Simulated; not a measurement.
# YRh2Si2, PBEsol: a self-consistent calculation at fixed positions

Program: an electronic-structure code (development build), plane waves with its own PAW datasets. The cell is a known structure type with other elements put in, at an estimated volume. It was generated, and needn't be a real material.

## Input

Lengths are in Å, energies in eV and positions fractional. Keys for the starting density, mixing and convergence are left out.

```yaml
crystal:
  lattice:
    - [0.0, 3.994539, 0.0]
    - [3.994539, 0.0, 0.0]
    - [1.99727, 1.99727, -4.9198]
  atoms:
    - { symbol: "Y", position: [0.0, 0.0, 0.0] }
    - { symbol: Rh, position: [0.75, 0.25, 0.5] }
    - { symbol: Rh, position: [0.25, 0.75, 0.5] }
    - { symbol: Si, position: [0.377, 0.377, 0.246] }
    - { symbol: Si, position: [0.623, 0.623, 0.754] }
kpoints:
  mp_grid: { grid: [5, 5, 4], shift: [0.0, 0.0, 0.5] }
magnetization:
  spin_polarized: false
scf:
  occupations: { method: fermi_dirac, width: 0.0215 }
  lower_state_search: "off"
hamiltonian:
  pseudopotentials: { kind: paw }
  xc: pbesol
basis:
  ecutwfc: 420
```

## Result

- Free energy: -17721.4587 eV per cell, -3544.2917 eV per atom (its zero depends on the PAW datasets)
- Energy extrapolated to zero smearing: -17721.4563 eV per cell
- Valence electrons: 53
- k-points at the start of the run: 30
- Spin: not polarised

Electrons near each atom are the smooth valence density's integral over a sphere (radii in Å: Y 1.40, Rh 1.40, Si 1.40). The spheres may overlap, only waves up to 11 Å⁻¹ are summed, and the values aren't ionic charges.

| Atom | Electrons |
|---|---|
| Y 1 | 8.93 |
| Rh 2 | 16.70 |
| Rh 3 | 16.70 |
| Si 4 | 4.04 |
| Si 5 | 4.04 |

Long-wave Fourier components of the smooth valence density, as its integral over the cell times exp(-iG·r), in electrons:

| h k l | d, Å | Re | Im |
|---|---|---|---|
| 0 0 1 | 4.920 | -20.2 | 0.00 |
| 0 1 0 | 3.701 | 4.01 | 0.00 |
| 0 1 1 | 3.701 | 4.00 | 0.00 |
| 1 0 0 | 3.701 | 4.01 | 0.00 |
| 1 0 1 | 3.701 | 4.00 | 0.00 |
| 1 1 1 | 2.825 | -13.7 | 0.00 |
| 1 -1 0 | 2.825 | -13.7 | 0.00 |
| 0 1 2 | 2.535 | 5.00 | 0.00 |
| 0 1 -1 | 2.535 | 5.00 | 0.00 |
| 1 0 2 | 2.535 | 5.00 | 0.00 |
| 1 0 -1 | 2.535 | 5.00 | 0.00 |
| 0 0 2 | 2.460 | 20.4 | 0.00 |
| 1 1 2 | 2.450 | 21.5 | 0.00 |
| 1 1 0 | 2.450 | 21.5 | 0.00 |

This state isn't known to be the ground state.
